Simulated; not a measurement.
# YB6, PBE: a self-consistent calculation at fixed positions

Program: an electronic-structure code (development build), plane waves with its own PAW datasets. The cell is strained, with displaced atoms. It was generated, and needn't be a real material.

## Input

Lengths are in Å, energies in eV and positions fractional. Keys for the starting density, mixing and convergence are left out.

```yaml
crystal:
  lattice:
    - [4.010879, 0.073097, -0.023044]
    - [0.073097, 4.031696, -0.011173]
    - [-0.023044, -0.011173, 4.095635]
  atoms:
    - { symbol: "Y", position: [0.986448, 0.012035, 0.961408] }
    - { symbol: B, position: [0.253422, 0.472259, 0.49523] }
    - { symbol: B, position: [0.484504, 0.201859, 0.527943] }
    - { symbol: B, position: [0.741689, 0.501727, 0.53536] }
    - { symbol: B, position: [0.475864, 0.787104, 0.504884] }
    - { symbol: B, position: [0.521862, 0.505761, 0.192225] }
    - { symbol: B, position: [0.464336, 0.509801, 0.795131] }
kpoints:
  mp_grid: { grid: [5, 5, 5], shift: [0.0, 0.0, 0.5] }
magnetization:
  spin_polarized: false
scf:
  occupations: { method: fermi_dirac, width: 0.0251 }
  lower_state_search: "off"
hamiltonian:
  pseudopotentials: { kind: paw }
  xc: pbe
basis:
  ecutwfc: 420
```

## Result

- Free energy: -4782.9462 eV per cell, -683.2780 eV per atom (its zero depends on the PAW datasets)
- Energy extrapolated to zero smearing: -4782.9456 eV per cell
- Valence electrons: 29
- k-points at the start of the run: 63
- Spin: not polarised

Electrons near each atom are the smooth valence density's integral over a sphere (radii in Å: Y 1.40, B 1.15). The spheres may overlap, only waves up to 11 Å⁻¹ are summed, and the values aren't ionic charges.

| Atom | Electrons |
|---|---|
| Y 1 | 8.79 |
| B 2 | 4.30 |
| B 3 | 4.12 |
| B 4 | 4.04 |
| B 5 | 4.08 |
| B 6 | 3.71 |
| B 7 | 4.27 |

Long-wave Fourier components of the smooth valence density, as its integral over the cell times exp(-iG·r), in electrons:

| h k l | d, Å | Re | Im |
|---|---|---|---|
| 0 0 1 | 4.095 | -0.07 | 2.62 |
| 0 1 0 | 4.030 | -0.13 | -0.64 |
| 1 0 0 | 4.009 | -1.19 | -0.10 |
| 1 1 0 | 2.895 | 6.90 | -0.09 |
| 1 0 -1 | 2.881 | 6.74 | -0.06 |
| 0 1 -1 | 2.880 | 5.68 | -1.08 |
| 0 1 1 | 2.865 | 6.11 | 0.82 |
| 1 0 1 | 2.849 | 6.71 | 1.63 |
| 1 -1 0 | 2.792 | 6.81 | 0.94 |
| 1 1 -1 | 2.377 | 5.09 | -0.87 |
| 1 1 1 | 2.351 | 4.57 | 0.98 |
| 1 -1 -1 | 2.311 | 4.36 | -0.26 |
| 1 -1 1 | 2.302 | 4.09 | 1.47 |
| 0 0 2 | 2.048 | 4.11 | 0.76 |

This state isn't known to be the ground state.
